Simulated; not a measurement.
# Pd4Sm4Pb2, BLYP: a self-consistent calculation at fixed positions

Program: an electronic-structure code (development build), plane waves with its own PAW datasets. The cell matches entry 1532873 of the Crystallography Open Database, at 1.037 times its volume per atom.

## Input

Lengths are in Å, energies in eV and positions fractional. Keys for the starting density, mixing and convergence are left out.

```yaml
crystal:
  lattice:
    - [7.90415234, 0.0, 0.0]
    - [0.0, 7.90415234, 0.0]
    - [0.0, 0.0, 3.80428581]
  atoms:
    - { symbol: Pd, position: [0.3745, 0.8745, 0.0] }
    - { symbol: Pd, position: [0.1255, 0.3745, 0.0] }
    - { symbol: Pd, position: [0.6255, 0.1255, 0.0] }
    - { symbol: Pd, position: [0.8745, 0.6255, 0.0] }
    - { symbol: Sm, position: [0.176, 0.676, 0.5] }
    - { symbol: Sm, position: [0.324, 0.176, 0.5] }
    - { symbol: Sm, position: [0.824, 0.324, 0.5] }
    - { symbol: Sm, position: [0.676, 0.824, 0.5] }
    - { symbol: Pb, position: [0.0, 0.0, 0.0] }
    - { symbol: Pb, position: [0.5, 0.5, 0.0] }
kpoints:
  mp_grid: { grid: [3, 3, 5], shift: [0.0, 0.0, 0.0] }
magnetization:
  spin_polarized: false
scf:
  occupations: { method: fermi_dirac }
  lower_state_search: "off"
hamiltonian:
  pseudopotentials: { kind: paw }
  xc: blyp
basis:
  ecutwfc: 420
```

## Result

- Free energy: -84871.1874 eV per cell, -8487.1187 eV per atom (its zero depends on the PAW datasets)
- Energy extrapolated to zero smearing: -84870.1434 eV per cell
- Valence electrons: 164
- k-points at the start of the run: 9
- Spin: not polarised

Electrons near each atom are the smooth valence density's integral over a sphere (radii in Å: Pd 1.40, Sm 1.40, Pb 1.40). The spheres may overlap, only waves up to 11 Å⁻¹ are summed, and the values aren't ionic charges.

| Atom | Electrons |
|---|---|
| Pd 1 | 17.36 |
| Pd 2 | 17.36 |
| Pd 3 | 17.36 |
| Pd 4 | 17.36 |
| Sm 5 | 13.75 |
| Sm 6 | 13.75 |
| Sm 7 | 13.75 |
| Sm 8 | 13.75 |
| Pb 9 | 12.12 |
| Pb 10 | 12.12 |

Long-wave Fourier components of the smooth valence density, as its integral over the cell times exp(-iG·r), in electrons:

| h k l | d, Å | Re | Im |
|---|---|---|---|
| 1 1 0 | 5.589 | -18.9 | 0.00 |
| 1 -1 0 | 5.589 | -18.9 | 0.00 |
| 0 2 0 | 3.952 | -7.21 | 0.00 |
| 2 0 0 | 3.952 | -7.21 | 0.00 |
| 0 0 1 | 3.804 | 31.1 | 0.00 |
| 1 2 0 | 3.535 | 8.51 | 0.00 |
| 1 -2 0 | 3.535 | -8.51 | 0.00 |
| 2 1 0 | 3.535 | -8.51 | 0.00 |
| 2 -1 0 | 3.535 | 8.51 | 0.00 |
| 1 1 1 | 3.145 | -1.04 | 0.00 |
| 1 1 -1 | 3.145 | -1.04 | 0.00 |
| 1 -1 1 | 3.145 | -1.04 | 0.00 |
| 1 -1 -1 | 3.145 | -1.04 | 0.00 |
| 2 2 0 | 2.795 | 25.5 | 0.00 |

A later search on this cell and these settings reached a state 2.9 meV per atom lower, so the state above isn't the ground state.
